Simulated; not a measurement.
# Nb3H6Hg5Sb5, PBE: a self-consistent calculation at fixed positions

Program: an electronic-structure code (development build), plane waves with its own PAW datasets. The cell is a stack of two films. It was generated, and needn't be a real material.

## Input

Lengths are in Å, energies in eV and positions fractional. Keys for the starting density, mixing and convergence are left out.

```yaml
crystal:
  lattice:
    - [3.456496, -0.008041, 0.002879]
    - [-0.009597, 4.117875, -0.008559]
    - [0.018902, -0.047072, 22.626968]
  atoms:
    - { symbol: Nb, position: [0.487132, 0.718146, 0.035065] }
    - { symbol: Nb, position: [0.988885, 0.227547, 0.108789] }
    - { symbol: Nb, position: [0.429928, 0.775311, 0.182829] }
    - { symbol: H, position: [0.948184, 0.011513, 0.039426] }
    - { symbol: H, position: [0.500811, 0.535087, 0.103631] }
    - { symbol: H, position: [0.995886, 0.039391, 0.185813] }
    - { symbol: H, position: [0.026483, 0.50337, 0.040792] }
    - { symbol: H, position: [0.448013, 0.011724, 0.106305] }
    - { symbol: H, position: [0.03507, 0.501153, 0.18042] }
    - { symbol: Hg, position: [0.38798, 0.985353, 0.343194] }
    - { symbol: Hg, position: [0.392787, 0.013479, 0.490197] }
    - { symbol: Hg, position: [0.43909, 0.061372, 0.646105] }
    - { symbol: Hg, position: [0.35348, 0.010918, 0.795453] }
    - { symbol: Hg, position: [0.347518, 0.082252, 0.965567] }
    - { symbol: Sb, position: [0.883418, 0.49839, 0.27341] }
    - { symbol: Sb, position: [0.867395, 0.505376, 0.42017] }
    - { symbol: Sb, position: [0.885396, 0.515035, 0.580126] }
    - { symbol: Sb, position: [0.870232, 0.540282, 0.72422] }
    - { symbol: Sb, position: [0.920184, 0.540705, 0.886889] }
kpoints:
  mp_grid: { grid: [5, 5, 1], shift: [0.0, 0.0, 0.5] }
magnetization:
  spin_polarized: false
scf:
  occupations: { method: fermi_dirac }
  lower_state_search: "off"
hamiltonian:
  pseudopotentials: { kind: paw }
  xc: pbe
basis:
  ecutwfc: 420
```

## Result

- Free energy: -115236.3155 eV per cell, -6065.0692 eV per atom (its zero depends on the PAW datasets)
- Energy extrapolated to zero smearing: -115236.1718 eV per cell
- Valence electrons: 220
- k-points at the start of the run: 13
- Spin: not polarised

Electrons near each atom are the smooth valence density's integral over a sphere (radii in Å: Nb 1.40, H 0.66, Hg 1.40, Sb 1.40). The spheres may overlap, only waves up to 11 Å⁻¹ are summed, and the values aren't ionic charges.

| Atom | Electrons |
|---|---|
| Nb 1 | 11.82 |
| Nb 2 | 11.54 |
| Nb 3 | 11.42 |
| H 4 | 0.73 |
| H 5 | 0.75 |
| H 6 | 0.72 |
| H 7 | 0.75 |
| H 8 | 0.76 |
| H 9 | 0.74 |
| Hg 10 | 18.60 |
| Hg 11 | 18.58 |
| Hg 12 | 18.63 |
| Hg 13 | 18.56 |
| Hg 14 | 18.95 |
| Sb 15 | 13.08 |
| Sb 16 | 12.95 |
| Sb 17 | 12.95 |
| Sb 18 | 12.96 |
| Sb 19 | 12.90 |

Long-wave Fourier components of the smooth valence density, as its integral over the cell times exp(-iG·r), in electrons:

| h k l | d, Å | Re | Im |
|---|---|---|---|
| 0 0 1 | 22.627 | -5.12 | 4.81 |
| 0 0 2 | 11.313 | 4.40 | 2.95 |
| 0 0 3 | 7.542 | 12.5 | -5.33 |
| 0 0 4 | 5.657 | 0.93 | -0.16 |
| 0 0 5 | 4.525 | 2.21 | 4.48 |
| 0 1 0 | 4.118 | 20.3 | 1.16 |
| 0 1 -1 | 4.054 | -8.32 | -4.90 |
| 0 1 1 | 4.048 | 6.78 | 8.99 |
| 0 1 -2 | 3.875 | 12.0 | -11.2 |
| 0 1 2 | 3.864 | 6.88 | -2.74 |
| 0 0 6 | 3.771 | 10.6 | 21.7 |
| 0 1 -3 | 3.621 | 5.22 | 5.22 |
| 0 1 3 | 3.608 | 6.64 | -15.7 |
| 1 0 0 | 3.457 | -19.6 | -16.8 |

This state isn't known to be the ground state.
